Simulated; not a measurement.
# V2O7Mo, RPBE: a self-consistent calculation at fixed positions

Program: an electronic-structure code (development build), plane waves with its own PAW datasets. The cell is a crystal's, with a point defect. It was generated, and needn't be a real material.

## Input

Lengths are in Å, energies in eV and positions fractional. Keys for the starting density, mixing and convergence are left out.

```yaml
crystal:
  lattice:
    - [0.007944, 3.621417, -0.004342]
    - [9.656743, -1.789423, -0.009564]
    - [0.004996, 0.004953, -4.113509]
  atoms:
    - { symbol: V, position: [0.168106, 0.380241, 0.039546] }
    - { symbol: V, position: [0.847551, 0.631141, 0.024427] }
    - { symbol: O, position: [0.178656, 0.38969, 0.49865] }
    - { symbol: O, position: [0.78805, 0.626622, 0.474552] }
    - { symbol: O, position: [0.092696, 0.196659, 0.922879] }
    - { symbol: O, position: [0.892826, 0.804983, 0.871972] }
    - { symbol: Mo, position: [0.002587, 0.017904, 0.058053] }
    - { symbol: O, position: [0.69146, 0.401383, 0.913027] }
    - { symbol: O, position: [0.004107, 0.002328, 0.462048] }
    - { symbol: O, position: [0.502449, 0.992596, 0.083592] }
kpoints:
  mp_grid: { grid: [5, 2, 5], shift: [0.0, 0.5, 0.5] }
magnetization:
  spin_polarized: false
scf:
  occupations: { method: fermi_dirac, width: 0.0379 }
  lower_state_search: "off"
hamiltonian:
  pseudopotentials: { kind: paw }
  xc: rpbe
basis:
  ecutwfc: 420
```

## Result

- Free energy: -14780.0349 eV per cell, -1478.0035 eV per atom (its zero depends on the PAW datasets)
- Energy extrapolated to zero smearing: -14780.0281 eV per cell
- Valence electrons: 82
- k-points at the start of the run: 25
- Spin: not polarised

Electrons near each atom are the smooth valence density's integral over a sphere (radii in Å: V 1.40, O 0.95, Mo 1.40). The spheres may overlap, only waves up to 11 Å⁻¹ are summed, and the values aren't ionic charges.

| Atom | Electrons |
|---|---|
| V 1 | 13.05 |
| V 2 | 12.49 |
| O 3 | 5.49 |
| O 4 | 5.50 |
| O 5 | 5.78 |
| O 6 | 5.60 |
| Mo 7 | 14.33 |
| O 8 | 5.66 |
| O 9 | 5.80 |
| O 10 | 5.88 |

Long-wave Fourier components of the smooth valence density, as its integral over the cell times exp(-iG·r), in electrons:

| h k l | d, Å | Re | Im |
|---|---|---|---|
| 0 1 0 | 9.661 | -2.19 | -3.59 |
| 0 2 0 | 4.830 | 15.1 | 3.14 |
| 0 0 1 | 4.114 | 29.7 | -3.32 |
| 0 1 1 | 3.788 | 1.59 | -7.57 |
| 0 1 -1 | 3.781 | 1.42 | -0.04 |
| 1 0 0 | 3.562 | 27.7 | 4.64 |
| 1 -1 0 | 3.557 | 23.2 | -2.69 |
| 0 3 0 | 3.220 | 27.8 | -8.77 |
| 1 1 0 | 3.163 | -15.6 | -3.05 |
| 1 -2 0 | 3.151 | -13.6 | 2.94 |
| 0 2 1 | 3.135 | -1.93 | -7.81 |
| 0 2 -1 | 3.128 | 4.83 | 11.5 |
| 1 0 1 | 2.697 | 4.99 | 2.64 |
| 1 -1 1 | 2.693 | 6.19 | -1.47 |

This state isn't known to be the ground state.
